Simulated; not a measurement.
# Ba3O5B2, r2SCAN: a self-consistent calculation at fixed positions

Program: an electronic-structure code (development build), plane waves with its own PAW datasets. The system is an isolated atom, molecule or cluster in a periodic box.

## Input

Lengths are in Å, energies in eV and positions fractional. Keys for the starting density, mixing and convergence are left out.

```yaml
crystal:
  lattice:
    - [12.089622, 0.0, 0.0]
    - [0.0, 10.422416, 0.0]
    - [0.0, 0.0, 12.160015]
  atoms:
    - { symbol: Ba, position: [0.709973324, 0.357824012, 0.46333298] }
    - { symbol: O, position: [0.333716172, 0.349869391, 0.515310011] }
    - { symbol: Ba, position: [0.342735841, 0.499100313, 0.711652237] }
    - { symbol: O, position: [0.394260916, 0.66357963, 0.533351187] }
    - { symbol: O, position: [0.517129663, 0.399535959, 0.587547012] }
    - { symbol: O, position: [0.493139648, 0.33642037, 0.395881549] }
    - { symbol: O, position: [0.366857118, 0.605524915, 0.342869355] }
    - { symbol: B, position: [0.436029069, 0.639856319, 0.43181259] }
    - { symbol: B, position: [0.444219267, 0.37192739, 0.501206821] }
    - { symbol: Ba, position: [0.290026676, 0.360826615, 0.288347763] }
kpoints:
  mp_grid: { grid: [1, 1, 1], shift: [0.0, 0.0, 0.0] }
magnetization:
  spin_polarized: false
scf:
  occupations: { method: gaussian, width: 0.0168 }
  lower_state_search: "off"
hamiltonian:
  pseudopotentials: { kind: paw }
  xc: r2scan
basis:
  ecutwfc: 500
```

## Result

- Free energy: -21052.8606 eV per cell, -2105.2861 eV per atom (its zero depends on the PAW datasets)
- Energy extrapolated to zero smearing: -21052.8606 eV per cell
- Valence electrons: 66
- k-points at the start of the run: 1
- Spin: not polarised

Electrons near each atom are the smooth valence density's integral over a sphere (radii in Å: Ba 1.40, O 0.95, B 1.15). The spheres may overlap, only waves up to 11 Å⁻¹ are summed, and the values aren't ionic charges.

| Atom | Electrons |
|---|---|
| Ba 1 | 7.25 |
| O 2 | 5.82 |
| Ba 3 | 7.25 |
| O 4 | 5.76 |
| O 5 | 5.79 |
| O 6 | 5.75 |
| O 7 | 5.70 |
| B 8 | 4.05 |
| B 9 | 5.00 |
| Ba 10 | 7.26 |

Long-wave Fourier components of the smooth valence density, as its integral over the cell times exp(-iG·r), in electrons:

| h k l | d, Å | Re | Im |
|---|---|---|---|
| 0 0 1 | 12.160 | -43.8 | -7.04 |
| 1 0 0 | 12.090 | -38.5 | -22.6 |
| 0 1 0 | 10.422 | -42.7 | -18.0 |
| 1 0 1 | 8.573 | 25.4 | 10.4 |
| 1 0 -1 | 8.573 | 30.7 | 7.06 |
| 0 1 1 | 7.913 | 21.8 | 13.9 |
| 0 1 -1 | 7.913 | 32.0 | 11.0 |
| 1 1 0 | 7.894 | 27.3 | 23.6 |
| 1 -1 0 | 7.894 | 23.3 | 8.40 |
| 1 1 1 | 6.621 | -21.0 | -9.19 |
| 1 1 -1 | 6.621 | -23.2 | -14.2 |
| 1 -1 1 | 6.621 | -13.3 | -0.94 |
| 1 -1 -1 | 6.621 | -12.4 | 1.59 |
| 0 0 2 | 6.080 | 10.7 | 6.97 |

This state isn't known to be the ground state.
